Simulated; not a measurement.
# Gd3OCl, PBE: a self-consistent calculation at fixed positions

Program: an electronic-structure code (development build), plane waves with its own PAW datasets. The cell is a known structure type with other elements put in, then strained and with its atoms displaced. It was generated, and needn't be a real material.

## Input

Lengths are in Å, energies in eV and positions fractional. Keys for the starting density, mixing and convergence are left out.

```yaml
crystal:
  lattice:
    - [4.871075, -0.059613, -0.072297]
    - [-0.059613, 4.906854, 0.00131]
    - [-0.072297, 0.00131, 4.866732]
  atoms:
    - { symbol: Gd, position: [0.504749, 0.999469, 0.490108] }
    - { symbol: Gd, position: [0.998515, 0.481674, 0.500823] }
    - { symbol: Gd, position: [0.484861, 0.510071, 0.989529] }
    - { symbol: O, position: [0.519294, 0.492687, 0.506788] }
    - { symbol: Cl, position: [0.005968, 0.996223, 0.996226] }
kpoints:
  mp_grid: { grid: [4, 4, 4], shift: [0.5, 0.0, 0.0] }
magnetization:
  spin_polarized: false
scf:
  occupations: { method: fermi_dirac }
  lower_state_search: "off"
hamiltonian:
  pseudopotentials: { kind: paw }
  xc: pbe
basis:
  ecutwfc: 420
```

## Result

- Free energy: -29626.7132 eV per cell, -5925.3426 eV per atom (its zero depends on the PAW datasets)
- Energy extrapolated to zero smearing: -29625.5601 eV per cell
- Valence electrons: 67
- k-points at the start of the run: 32
- Spin: not polarised

Electrons near each atom are the smooth valence density's integral over a sphere (radii in Å: Gd 1.40, O 0.95, Cl 1.28). The spheres may overlap, only waves up to 11 Å⁻¹ are summed, and the values aren't ionic charges.

| Atom | Electrons |
|---|---|
| Gd 1 | 15.97 |
| Gd 2 | 15.99 |
| Gd 3 | 15.98 |
| O 4 | 5.66 |
| Cl 5 | 6.11 |

Long-wave Fourier components of the smooth valence density, as its integral over the cell times exp(-iG·r), in electrons:

| h k l | d, Å | Re | Im |
|---|---|---|---|
| 0 1 0 | 4.906 | -14.2 | -0.82 |
| 1 0 0 | 4.868 | -14.2 | -0.35 |
| 0 0 1 | 4.865 | -14.3 | 0.49 |
| 1 -1 0 | 3.498 | -2.99 | 2.47 |
| 1 0 -1 | 3.494 | -2.91 | -2.24 |
| 0 1 -1 | 3.454 | -2.76 | 4.07 |
| 0 1 1 | 3.454 | -2.84 | 0.70 |
| 1 1 0 | 3.414 | -2.65 | -1.18 |
| 1 0 1 | 3.391 | -2.62 | -2.37 |
| 1 -1 -1 | 2.869 | 29.3 | -0.79 |
| 1 1 -1 | 2.822 | 28.8 | 0.09 |
| 1 -1 1 | 2.812 | 28.6 | 2.17 |
| 1 1 1 | 2.768 | 28.3 | 3.01 |
| 0 2 0 | 2.453 | 32.2 | 1.42 |

This state isn't known to be the ground state.
